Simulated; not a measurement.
# Cd2B2N2H2, PBE: a self-consistent calculation at fixed positions

Program: an electronic-structure code (development build), plane waves with its own PAW datasets. The cell is a known structure type with other elements put in, at an estimated volume. It was generated, and needn't be a real material.

## Input

Lengths are in Å, energies in eV and positions fractional. Keys for the starting density, mixing and convergence are left out.

```yaml
crystal:
  lattice:
    - [3.271369, 0.0, 0.0]
    - [-1.635685, 2.833089, 0.0]
    - [0.0, 0.0, 9.132215]
  atoms:
    - { symbol: Cd, position: [0.3333, 0.6667, 0.00791] }
    - { symbol: Cd, position: [0.6666, 0.3333, 0.50791] }
    - { symbol: B, position: [0.0, 0.0, 0.0892] }
    - { symbol: B, position: [0.0, 0.0, 0.5892] }
    - { symbol: "N", position: [0.3333, 0.6667, 0.3433] }
    - { symbol: "N", position: [0.6666, 0.3333, 0.8433] }
    - { symbol: H, position: [0.0, 0.0, 0.18] }
    - { symbol: H, position: [0.0, 0.0, 0.68] }
kpoints:
  mp_grid: { grid: [6, 6, 2], shift: [0.0, 0.0, 0.0] }
magnetization:
  spin_polarized: false
scf:
  occupations: { method: fermi_dirac }
  lower_state_search: "off"
hamiltonian:
  pseudopotentials: { kind: paw }
  xc: pbe
basis:
  ecutwfc: 420
```

## Result

- Free energy: -17598.6960 eV per cell, -2199.8370 eV per atom (its zero depends on the PAW datasets)
- Energy extrapolated to zero smearing: -17598.6245 eV per cell
- Valence electrons: 58
- k-points at the start of the run: 26
- Spin: not polarised

Electrons near each atom are the smooth valence density's integral over a sphere (radii in Å: Cd 1.40, B 1.15, N 1.02, H 0.66). The spheres may overlap, only waves up to 11 Å⁻¹ are summed, and the values aren't ionic charges.

| Atom | Electrons |
|---|---|
| Cd 1 | 19.32 |
| Cd 2 | 19.32 |
| B 3 | 3.63 |
| B 4 | 3.63 |
| N 5 | 4.31 |
| N 6 | 4.31 |
| H 7 | 1.15 |
| H 8 | 1.15 |

Long-wave Fourier components of the smooth valence density, as its integral over the cell times exp(-iG·r), in electrons:

| h k l | d, Å | Re | Im |
|---|---|---|---|
| 0 0 2 | 4.566 | 30.2 | -0.72 |
| 0 1 0 | 2.833 | -11.9 | 0.00 |
| 1 0 0 | 2.833 | -11.9 | 0.00 |
| 1 -1 0 | 2.833 | -11.9 | 0.00 |
| 0 1 1 | 2.706 | 5.37 | 18.6 |
| 0 1 -1 | 2.706 | -5.37 | 18.6 |
| 1 0 1 | 2.706 | -5.37 | -18.6 |
| 1 0 -1 | 2.706 | 5.38 | -18.6 |
| 1 -1 1 | 2.706 | 5.37 | 18.6 |
| 1 -1 -1 | 2.706 | -5.38 | 18.6 |
| 0 1 2 | 2.407 | -10.2 | -3.91 |
| 0 1 -2 | 2.407 | -10.2 | 3.91 |
| 1 0 2 | 2.407 | -10.2 | -3.91 |
| 1 0 -2 | 2.407 | -10.2 | 3.91 |

This state isn't known to be the ground state.
